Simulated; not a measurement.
# Ge8I2P2Na2, PBE: a self-consistent calculation at fixed positions

Program: an electronic-structure code (development build), plane waves with its own PAW datasets. The cell is a known structure type with other elements put in, then strained and with its atoms displaced. It was generated, and needn't be a real material.

## Input

Lengths are in Å, energies in eV and positions fractional. Keys for the starting density, mixing and convergence are left out.

```yaml
crystal:
  lattice:
    - [-0.002787, 7.669673, -0.006937]
    - [7.639833, -0.002787, -0.010617]
    - [3.827408, 3.839248, -6.407174]
  atoms:
    - { symbol: Ge, position: [0.289007, 0.494572, 0.716304] }
    - { symbol: Ge, position: [0.499569, 0.995442, 0.711466] }
    - { symbol: Ge, position: [0.991559, 0.787657, 0.719383] }
    - { symbol: Ge, position: [0.786406, 0.293179, 0.715599] }
    - { symbol: Ge, position: [0.213227, 0.70609, 0.2819] }
    - { symbol: Ge, position: [0.011984, 0.202503, 0.289229] }
    - { symbol: Ge, position: [0.506654, 0.016022, 0.284618] }
    - { symbol: Ge, position: [0.71057, 0.505056, 0.28326] }
    - { symbol: I, position: [0.001506, 0.502686, 0.995527] }
    - { symbol: I, position: [0.496921, 0.000266, 0.002016] }
    - { symbol: P, position: [0.249604, 0.752949, 0.499174] }
    - { symbol: P, position: [0.749427, 0.245345, 0.504836] }
    - { symbol: Na, position: [0.243668, 0.249676, 0.503274] }
    - { symbol: Na, position: [0.751126, 0.749078, 0.502111] }
kpoints:
  mp_grid: { grid: [3, 3, 3], shift: [0.5, 0.0, 0.5] }
magnetization:
  spin_polarized: false
scf:
  occupations: { method: fermi_dirac }
  lower_state_search: "off"
hamiltonian:
  pseudopotentials: { kind: paw }
  xc: pbe
basis:
  ecutwfc: 420
```

## Result

- Free energy: -53855.8096 eV per cell, -3846.8435 eV per atom (its zero depends on the PAW datasets)
- Energy extrapolated to zero smearing: -53855.6830 eV per cell
- Valence electrons: 174
- k-points at the start of the run: 14
- Spin: not polarised

Electrons near each atom are the smooth valence density's integral over a sphere (radii in Å: Ge 1.40, I 1.40, P 1.39, Na 1.40). The spheres may overlap, only waves up to 11 Å⁻¹ are summed, and the values aren't ionic charges.

| Atom | Electrons |
|---|---|
| Ge 1 | 13.19 |
| Ge 2 | 13.22 |
| Ge 3 | 13.21 |
| Ge 4 | 13.19 |
| Ge 5 | 13.15 |
| Ge 6 | 13.03 |
| Ge 7 | 13.08 |
| Ge 8 | 13.11 |
| I 9 | 15.49 |
| I 10 | 15.49 |
| P 11 | 5.54 |
| P 12 | 5.64 |
| Na 13 | 8.31 |
| Na 14 | 8.30 |

Long-wave Fourier components of the smooth valence density, as its integral over the cell times exp(-iG·r), in electrons:

| h k l | d, Å | Re | Im |
|---|---|---|---|
| 1 0 1 | 6.584 | -1.26 | 0.25 |
| 1 0 0 | 6.573 | -0.08 | -0.21 |
| 0 1 1 | 6.568 | -1.24 | -0.03 |
| 0 1 0 | 6.552 | -0.04 | -0.52 |
| 0 0 1 | 6.398 | -16.7 | 0.65 |
| 1 -1 0 | 5.415 | -53.6 | -0.89 |
| 1 1 1 | 5.411 | -53.6 | -0.18 |
| 1 1 2 | 4.138 | -27.2 | -1.37 |
| 1 -1 -1 | 4.135 | -26.6 | -0.22 |
| 1 -1 1 | 4.132 | -27.4 | -1.76 |
| 1 1 0 | 4.125 | -27.2 | 1.29 |
| 2 0 1 | 3.835 | 18.8 | 1.07 |
| 0 2 1 | 3.820 | 16.0 | -0.29 |
| 1 0 2 | 3.731 | 0.93 | 2.00 |

This state isn't known to be the ground state.
